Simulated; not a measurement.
# Rh3In3Gd3, r2SCAN: a self-consistent calculation at fixed positions

Program: an electronic-structure code (development build), plane waves with its own PAW datasets. The cell matches entry 1523608 of the Crystallography Open Database, at 1.026 times its volume per atom.

## Input

Lengths are in Å, energies in eV and positions fractional. Keys for the starting density, mixing and convergence are left out.

```yaml
crystal:
  lattice:
    - [7.56335353, 0.0, 0.0]
    - [-3.78167676, 6.55005783, 0.0]
    - [0.0, 0.0, 3.97030668]
  atoms:
    - { symbol: Rh, position: [0.3333, 0.6667, 0.0] }
    - { symbol: Rh, position: [0.6667, 0.3333, 0.0] }
    - { symbol: Rh, position: [0.0, 0.0, 0.5] }
    - { symbol: In, position: [0.245, 0.0, 0.0] }
    - { symbol: In, position: [0.755, 0.755, 0.0] }
    - { symbol: In, position: [0.0, 0.245, 0.0] }
    - { symbol: Gd, position: [0.585, 0.0, 0.5] }
    - { symbol: Gd, position: [0.415, 0.415, 0.5] }
    - { symbol: Gd, position: [0.0, 0.585, 0.5] }
kpoints:
  mp_grid: { grid: [3, 3, 5], shift: [0.0, 0.0, 0.5] }
magnetization:
  spin_polarized: false
scf:
  occupations: { method: fermi_dirac }
  lower_state_search: standard
hamiltonian:
  pseudopotentials: { kind: paw }
  xc: r2scan
basis:
  ecutwfc: 500
```

## Result

- Free energy: -64102.8837 eV per cell, -7122.5426 eV per atom (its zero depends on the PAW datasets)
- Energy extrapolated to zero smearing: -64102.6616 eV per cell
- Valence electrons: 144
- k-points at the start of the run: 23 (the crystal's symmetry wasn't imposed)
- Spin: not polarised

Electrons near each atom are the smooth valence density's integral over a sphere (radii in Å: Rh 1.40, In 1.40, Gd 1.40). The spheres may overlap, only waves up to 11 Å⁻¹ are summed, and the values aren't ionic charges.

| Atom | Electrons |
|---|---|
| Rh 1 | 16.28 |
| Rh 2 | 16.28 |
| Rh 3 | 16.41 |
| In 4 | 11.61 |
| In 5 | 11.60 |
| In 6 | 11.61 |
| Gd 7 | 15.85 |
| Gd 8 | 15.85 |
| Gd 9 | 15.85 |

Long-wave Fourier components of the smooth valence density, as its integral over the cell times exp(-iG·r), in electrons:

| h k l | d, Å | Re | Im |
|---|---|---|---|
| 0 1 0 | 6.550 | 0.77 | 0.00 |
| 1 0 0 | 6.550 | 0.77 | 0.00 |
| 1 -1 0 | 6.550 | 0.76 | 0.00 |
| 0 0 1 | 3.970 | 2.47 | 0.00 |
| 1 1 0 | 3.782 | 14.2 | 6.10 |
| 1 -2 0 | 3.782 | 14.2 | 6.10 |
| 2 -1 0 | 3.782 | 14.2 | -6.10 |
| 0 1 1 | 3.395 | -6.51 | 0.00 |
| 0 1 -1 | 3.395 | -6.51 | 0.00 |
| 1 0 1 | 3.395 | -6.51 | 0.00 |
| 1 0 -1 | 3.395 | -6.51 | 0.00 |
| 1 -1 1 | 3.395 | -6.52 | 0.00 |
| 1 -1 -1 | 3.395 | -6.52 | 0.00 |
| 0 2 0 | 3.275 | 14.0 | 0.00 |

This state isn't known to be the ground state.
